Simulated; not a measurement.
# CsCd4Eu3, r2SCAN: a self-consistent calculation at fixed positions

Program: an electronic-structure code (development build), plane waves with its own PAW datasets. The cell is a known structure type with other elements put in, at an estimated volume. It was generated, and needn't be a real material.

## Input

Lengths are in Å, energies in eV and positions fractional. Keys for the starting density, mixing and convergence are left out.

```yaml
crystal:
  lattice:
    - [4.73568, 0.0, 0.0]
    - [0.0, 4.73568, 0.0]
    - [0.0, 0.0, 11.354474]
  atoms:
    - { symbol: Cs, position: [0.0, 0.0, 0.5] }
    - { symbol: Cd, position: [0.0, 0.5, 0.16323] }
    - { symbol: Cd, position: [0.5, 0.0, 0.16323] }
    - { symbol: Cd, position: [0.0, 0.5, 0.83677] }
    - { symbol: Cd, position: [0.5, 0.0, 0.83677] }
    - { symbol: Eu, position: [0.5, 0.5, 0.3015] }
    - { symbol: Eu, position: [0.5, 0.5, 0.6985] }
    - { symbol: Eu, position: [0.0, 0.0, 0.0] }
kpoints:
  mp_grid: { grid: [4, 4, 2], shift: [0.0, 0.0, 0.0] }
magnetization:
  spin_polarized: false
scf:
  occupations: { method: fermi_dirac, width: 0.0224 }
hamiltonian:
  pseudopotentials: { kind: paw }
  xc: r2scan
basis:
  ecutwfc: 500
```

## Result

- Free energy: -65073.6477 eV per cell, -8134.2060 eV per atom (its zero depends on the PAW datasets)
- Energy extrapolated to zero smearing: -65073.6307 eV per cell
- Valence electrons: 140
- k-points at the start of the run: 20 (the crystal's symmetry wasn't imposed)
- Spin: not polarised

Electrons near each atom are the smooth valence density's integral over a sphere (radii in Å: Cs 1.40, Cd 1.40, Eu 1.40). The spheres may overlap, only waves up to 11 Å⁻¹ are summed, and the values aren't ionic charges.

| Atom | Electrons |
|---|---|
| Cs 1 | 6.68 |
| Cd 2 | 18.92 |
| Cd 3 | 18.92 |
| Cd 4 | 18.92 |
| Cd 5 | 18.92 |
| Eu 6 | 14.85 |
| Eu 7 | 14.85 |
| Eu 8 | 14.82 |

Long-wave Fourier components of the smooth valence density, as its integral over the cell times exp(-iG·r), in electrons:

| h k l | d, Å | Re | Im |
|---|---|---|---|
| 0 0 1 | 11.354 | 38.0 | 0.00 |
| 0 0 2 | 5.677 | -34.9 | 0.00 |
| 0 1 0 | 4.736 | -7.46 | 0.00 |
| 1 0 0 | 4.736 | -7.46 | 0.00 |
| 0 1 1 | 4.371 | 15.2 | 0.00 |
| 0 1 -1 | 4.371 | 15.2 | 0.00 |
| 1 0 1 | 4.371 | 15.2 | 0.00 |
| 1 0 -1 | 4.371 | 15.2 | 0.00 |
| 0 0 3 | 3.785 | -35.4 | 0.00 |
| 0 1 2 | 3.637 | 32.9 | 0.00 |
| 0 1 -2 | 3.637 | 32.9 | 0.00 |
| 1 0 2 | 3.637 | 32.9 | 0.00 |
| 1 0 -2 | 3.637 | 32.9 | 0.00 |
| 1 1 0 | 3.349 | -22.4 | 0.00 |

This state isn't known to be the ground state.
